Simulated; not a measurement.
# Nb2Br8, revPBE with spin-orbit coupling: a self-consistent calculation at fixed positions

Program: an electronic-structure code (development build), plane waves with its own PAW datasets. The cell is strained, with displaced atoms. It was generated, and needn't be a real material.

## Input

Lengths are in Å, energies in eV and positions fractional. Keys for the starting density, mixing and convergence are left out.

```yaml
crystal:
  lattice:
    - [0.019467, 7.175674, 0.002075]
    - [4.122346, -3.575304, 4.691592]
    - [4.477384, 3.598646, -4.668323]
  atoms:
    - { symbol: Nb, position: [0.194911, 0.004206, 0.019697] }
    - { symbol: Nb, position: [0.799305, 0.005192, 0.990122] }
    - { symbol: Br, position: [0.213844, 0.258615, 0.832439] }
    - { symbol: Br, position: [0.781984, 0.737356, 0.163028] }
    - { symbol: Br, position: [0.283757, 0.732479, 0.671318] }
    - { symbol: Br, position: [0.244165, 0.265801, 0.321961] }
    - { symbol: Br, position: [0.717292, 0.268548, 0.300186] }
    - { symbol: Br, position: [0.746478, 0.758233, 0.702285] }
    - { symbol: Br, position: [0.686554, 0.208657, 0.835807] }
    - { symbol: Br, position: [0.309761, 0.777285, 0.169076] }
kpoints:
  mp_grid: { grid: [3, 3, 3], shift: [0.5, 0.0, 0.5] }
magnetization:
  noncollinear: true
  spin_orbit: true
scf:
  occupations: { method: cold, width: 0.0252 }
hamiltonian:
  pseudopotentials: { kind: paw_fr }
  xc: revpbe
basis:
  ecutwfc: 420
```

## Result

- Free energy: -31428.5950 eV per cell, -3142.8595 eV per atom (its zero depends on the PAW datasets)
- Energy extrapolated to zero smearing: -31428.5950 eV per cell
- Valence electrons: 82
- k-points at the start of the run: 14
- Spin: spinor wavefunctions, with every site's spin moment under 0.01 μB

Electrons near each atom are the smooth valence density's integral over a sphere (radii in Å: Nb 1.40, Br 1.40). The spheres may overlap, only waves up to 11 Å⁻¹ are summed, and the values aren't ionic charges.

| Atom | Electrons |
|---|---|
| Nb 1 | 11.19 |
| Nb 2 | 11.38 |
| Br 3 | 6.19 |
| Br 4 | 6.18 |
| Br 5 | 6.04 |
| Br 6 | 6.08 |
| Br 7 | 6.10 |
| Br 8 | 6.15 |
| Br 9 | 6.11 |
| Br 10 | 6.08 |

Long-wave Fourier components of the smooth valence density, as its integral over the cell times exp(-iG·r), in electrons:

| h k l | d, Å | Re | Im |
|---|---|---|---|
| 0 0 1 | 6.439 | 24.5 | -0.73 |
| 0 1 0 | 6.230 | 21.8 | -0.47 |
| 1 0 0 | 5.697 | 2.75 | 0.09 |
| 1 -1 1 | 5.694 | 1.01 | 0.27 |
| 1 0 1 | 5.523 | 4.72 | 1.68 |
| 1 -1 0 | 5.494 | 6.43 | 1.82 |
| 0 1 -1 | 4.681 | 21.6 | -1.26 |
| 0 1 1 | 4.298 | 17.6 | -0.09 |
| 1 -1 2 | 3.608 | 2.76 | 1.03 |
| 1 0 -1 | 3.602 | 6.55 | 1.80 |
| 2 -1 1 | 3.588 | -12.7 | -1.56 |
| 1 1 0 | 3.535 | 4.01 | 0.42 |
| 1 -2 1 | 3.526 | 2.24 | -0.32 |
| 1 0 2 | 3.471 | 3.91 | -1.05 |

This state isn't known to be the ground state.
